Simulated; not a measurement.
# Mo, a composed functional: a self-consistent calculation at fixed positions

Program: an electronic-structure code (development build), plane waves with its own PAW datasets. The cell matches entry 9011606 of the Crystallography Open Database, at 1.018 times its volume per atom.

## Input

Lengths are in Å, energies in eV and positions fractional. Keys for the starting density, mixing and convergence are left out.

```yaml
crystal:
  lattice:
    - [-1.57742321, 1.57742321, 1.57742321]
    - [1.57742321, -1.57742321, 1.57742321]
    - [1.57742321, 1.57742321, -1.57742321]
  atoms:
    - { symbol: Mo, position: [0.0, 0.0, 0.0], spin: 2.0 }
kpoints:
  mp_grid: { grid: [5, 5, 5], shift: [0, 0, 0] }
magnetization:
  spin_polarized: true
scf:
  occupations: { method: fermi_dirac, width: 0.0819 }
hamiltonian:
  pseudopotentials: { kind: paw }
  xc:
    exchange: pbe
    correlation: pbe
    exx: { coeff: 0.406, omega: 0.258 }
basis:
  ecutwfc: 420
```

## Result

The hybrid ran on the mesh above. Its free energy and density were then corrected to a 8×8×8 mesh, by adding the change that a PBE run showed between the two meshes.

- Free energy: -4959.1775 eV per cell, -4959.1775 eV per atom (its zero depends on the PAW datasets)
- Valence electrons: 14
- k-points at the start of the run: 10
- Spin: collinear
- Total spin moment of the cell: about 0.1 μB

Electrons near each atom are the smooth valence density's integral over a sphere (radii in Å: Mo 1.40). The spheres may overlap, only waves up to 11 Å⁻¹ are summed, and the values aren't ionic charges. The spin moments are the program's own, from other spheres that don't overlap.

| Atom | Electrons | Spin moment, μB |
|---|---|---|
| Mo 1 | 12.81 | 0.12 |

Long-wave Fourier components of the smooth valence density, as its integral over the cell times exp(-iG·r), in electrons:

| h k l | d, Å | Re | Im |
|---|---|---|---|
| 0 0 1 | 2.231 | 5.14 | 0.00 |
| 0 1 0 | 2.231 | 5.14 | 0.00 |
| 0 1 -1 | 2.231 | 5.14 | 0.00 |
| 1 0 0 | 2.231 | 5.14 | 0.00 |
| 1 0 -1 | 2.231 | 5.14 | 0.00 |
| 1 -1 0 | 2.231 | 5.14 | 0.00 |
| 1 1 -1 | 1.577 | 2.47 | 0.00 |
| 1 -1 1 | 1.577 | 2.47 | 0.00 |
| 1 -1 -1 | 1.577 | 2.47 | 0.00 |
| 0 1 1 | 1.288 | 1.31 | 0.00 |
| 0 1 -2 | 1.288 | 1.31 | 0.00 |
| 0 2 -1 | 1.288 | 1.31 | 0.00 |
| 1 0 1 | 1.288 | 1.31 | 0.00 |
| 1 0 -2 | 1.288 | 1.31 | 0.00 |

This state isn't known to be the ground state.
